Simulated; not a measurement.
# F2S2Pr2, a composed functional: a self-consistent calculation at fixed positions

Program: an electronic-structure code (development build), plane waves with its own PAW datasets. The cell matches entry 1532164 of the Crystallography Open Database, at 0.966 times its volume per atom.

## Input

Lengths are in Å, energies in eV and positions fractional. Keys for the starting density, mixing and convergence are left out.

```yaml
crystal:
  lattice:
    - [3.91733196, 0.0, 0.0]
    - [0.0, 3.91733196, 0.0]
    - [0.0, 0.0, 6.84799093]
  atoms:
    - { symbol: F, position: [0.75, 0.25, 0.0] }
    - { symbol: F, position: [0.25, 0.75, 0.0] }
    - { symbol: S, position: [0.25, 0.25, 0.6496] }
    - { symbol: S, position: [0.75, 0.75, 0.3504] }
    - { symbol: Pr, position: [0.25, 0.25, 0.23031] }
    - { symbol: Pr, position: [0.75, 0.75, 0.76969] }
kpoints:
  mp_grid: { grid: [5, 5, 3], shift: [0.5, 0.5, 0.0] }
magnetization:
  spin_polarized: false
scf:
  occupations: { method: gaussian, width: 0.2767 }
  lower_state_search: standard
hamiltonian:
  pseudopotentials: { kind: paw }
  xc: { exchange: r2scan, correlation: pbesol }
basis:
  ecutwfc: 500
```

## Result

- Free energy: -17369.5538 eV per cell, -2894.9256 eV per atom (its zero depends on the PAW datasets)
- Energy extrapolated to zero smearing: -17369.1561 eV per cell
- Valence electrons: 52
- k-points at the start of the run: 38 (the crystal's symmetry wasn't imposed)
- Spin: not polarised

Electrons near each atom are the smooth valence density's integral over a sphere (radii in Å: F 0.96, S 1.32, Pr 1.40). The spheres may overlap, only waves up to 11 Å⁻¹ are summed, and the values aren't ionic charges.

| Atom | Electrons |
|---|---|
| F 1 | 6.78 |
| F 2 | 6.78 |
| S 3 | 5.50 |
| S 4 | 5.50 |
| Pr 5 | 10.31 |
| Pr 6 | 10.31 |

Long-wave Fourier components of the smooth valence density, as its integral over the cell times exp(-iG·r), in electrons:

| h k l | d, Å | Re | Im |
|---|---|---|---|
| 0 0 1 | 6.848 | 9.82 | 0.00 |
| 0 0 2 | 3.424 | -3.18 | 0.00 |
| 0 1 1 | 3.400 | -7.64 | 0.00 |
| 0 1 -1 | 3.400 | 7.64 | 0.00 |
| 1 0 1 | 3.400 | -7.64 | 0.00 |
| 1 0 -1 | 3.400 | 7.64 | 0.00 |
| 1 1 0 | 2.770 | -4.06 | 0.00 |
| 1 -1 0 | 2.770 | 4.04 | 0.00 |
| 0 1 2 | 2.578 | -5.89 | 0.00 |
| 0 1 -2 | 2.578 | 5.89 | 0.00 |
| 1 0 2 | 2.578 | -5.89 | 0.00 |
| 1 0 -2 | 2.578 | 5.89 | 0.00 |
| 1 1 1 | 2.568 | 11.3 | 0.00 |
| 1 1 -1 | 2.568 | 11.3 | 0.00 |

This state isn't known to be the ground state.
